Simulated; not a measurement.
# BC2N, a composed functional: a self-consistent calculation at fixed positions

Program: an electronic-structure code (development build), plane waves with its own PAW datasets. The cell matches entry 1525964 of the Crystallography Open Database, at 0.999 times its volume per atom.

## Input

Lengths are in Å, energies in eV and positions fractional. Keys for the starting density, mixing and convergence are left out.

```yaml
crystal:
  lattice:
    - [2.527065, 0.0, 0.0]
    - [0.0, 2.501474, 0.0]
    - [0.0, 0.0, 3.585773]
  atoms:
    - { symbol: B, position: [0.5, 0.0, 0.124] }
    - { symbol: C, position: [0.0, 0.0, 0.866] }
    - { symbol: C, position: [0.0, 0.5, 0.631] }
    - { symbol: "N", position: [0.5, 0.5, 0.38] }
kpoints:
  mp_grid: { grid: [7, 7, 5], shift: [0.5, 0.0, 0.0] }
magnetization:
  spin_polarized: false
scf:
  occupations: { method: fermi_dirac }
  lower_state_search: "off"
hamiltonian:
  pseudopotentials: { kind: paw }
  xc: { exchange: rpw86, correlation: pbe }
basis:
  ecutwfc: 420
```

## Result

- Free energy: -1056.1005 eV per cell, -264.0251 eV per atom (its zero depends on the PAW datasets)
- Energy extrapolated to zero smearing: -1056.1005 eV per cell
- Valence electrons: 16
- k-points at the start of the run: 48
- Spin: not polarised

Electrons near each atom are the smooth valence density's integral over a sphere (radii in Å: B 1.15, C 1.06, N 1.02). The spheres may overlap, only waves up to 11 Å⁻¹ are summed, and the values aren't ionic charges.

| Atom | Electrons |
|---|---|
| B 1 | 4.43 |
| C 2 | 4.84 |
| C 3 | 4.66 |
| N 4 | 5.49 |

Long-wave Fourier components of the smooth valence density, as the integral over the cell of the density times exp(-iG·r), in electrons:

| h k l | d, Å | Re | Im |
|---|---|---|---|
| 0 0 1 | 3.586 | -1.30 | 0.26 |
| 1 0 0 | 2.527 | -0.11 | 0.00 |
| 0 1 0 | 2.502 | -1.48 | 0.00 |
| 1 0 1 | 2.066 | 1.26 | 4.12 |
| 1 0 -1 | 2.066 | 1.26 | -4.12 |
| 0 1 1 | 2.052 | 4.00 | 1.19 |
| 0 1 -1 | 2.052 | 4.00 | -1.19 |
| 0 0 2 | 1.793 | -0.10 | 1.43 |
| 1 1 0 | 1.778 | 1.41 | 0.00 |
| 1 -1 0 | 1.778 | 1.41 | 0.00 |
| 1 1 1 | 1.593 | -0.21 | -0.80 |
| 1 1 -1 | 1.593 | -0.21 | 0.80 |
| 1 -1 1 | 1.593 | -0.21 | -0.80 |
| 1 -1 -1 | 1.593 | -0.21 | 0.80 |

This state isn't known to be the ground state.
